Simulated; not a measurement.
# AlNi2, PBEsol: a self-consistent calculation at fixed positions

Program: an electronic-structure code (development build), plane waves with its own PAW datasets. The cell is a known structure type with other elements put in, at an estimated volume. It was generated, and needn't be a real material.

## Input

Lengths are in Å, energies in eV and positions fractional. Keys for the starting density, mixing and convergence are left out.

```yaml
crystal:
  lattice:
    - [0.0, 0.0, 3.682802]
    - [2.585017, 0.0, 0.0]
    - [1.292508, 3.874703, -1.841401]
  atoms:
    - { symbol: Al, position: [0.0, 0.0, 0.0] }
    - { symbol: Ni, position: [0.353, 0.647, 0.706] }
    - { symbol: Ni, position: [0.647, 0.353, 0.294] }
kpoints:
  mp_grid: { grid: [5, 7, 5], shift: [0.0, 0.0, 0.0] }
magnetization:
  spin_polarized: false
scf:
  occupations: { method: fermi_dirac }
  lower_state_search: "off"
hamiltonian:
  pseudopotentials: { kind: paw }
  xc: pbesol
basis:
  ecutwfc: 420
```

## Result

- Free energy: -12135.4406 eV per cell, -4045.1469 eV per atom (its zero depends on the PAW datasets)
- Energy extrapolated to zero smearing: -12135.3984 eV per cell
- Valence electrons: 39
- k-points at the start of the run: 54
- Spin: not polarised

Electrons near each atom are the smooth valence density's integral over a sphere (radii in Å: Al 1.40, Ni 1.38). The spheres may overlap, only waves up to 11 Å⁻¹ are summed, and the values aren't ionic charges.

| Atom | Electrons |
|---|---|
| Al 1 | 2.56 |
| Ni 2 | 17.81 |
| Ni 3 | 17.81 |

Long-wave Fourier components of the smooth valence density, as its integral over the cell times exp(-iG·r), in electrons:

| h k l | d, Å | Re | Im |
|---|---|---|---|
| 0 0 1 | 3.875 | -7.08 | 0.00 |
| 1 0 0 | 3.326 | -16.5 | 0.00 |
| 1 0 -1 | 3.326 | -16.5 | 0.00 |
| 0 1 0 | 2.452 | -14.6 | 0.00 |
| 0 1 1 | 2.452 | -14.6 | 0.00 |
| 1 1 0 | 2.116 | 21.8 | 0.00 |
| 1 -1 -1 | 2.116 | 21.8 | 0.00 |
| 1 0 1 | 2.115 | 20.2 | 0.00 |
| 1 0 -2 | 2.115 | 20.2 | 0.00 |
| 0 0 2 | 1.937 | -17.5 | 0.00 |
| 1 1 1 | 1.857 | -5.46 | 0.00 |
| 1 1 -1 | 1.857 | -5.46 | 0.00 |
| 1 -1 -2 | 1.857 | -5.46 | 0.00 |
| 1 -1 0 | 1.857 | -5.46 | 0.00 |

This state isn't known to be the ground state.
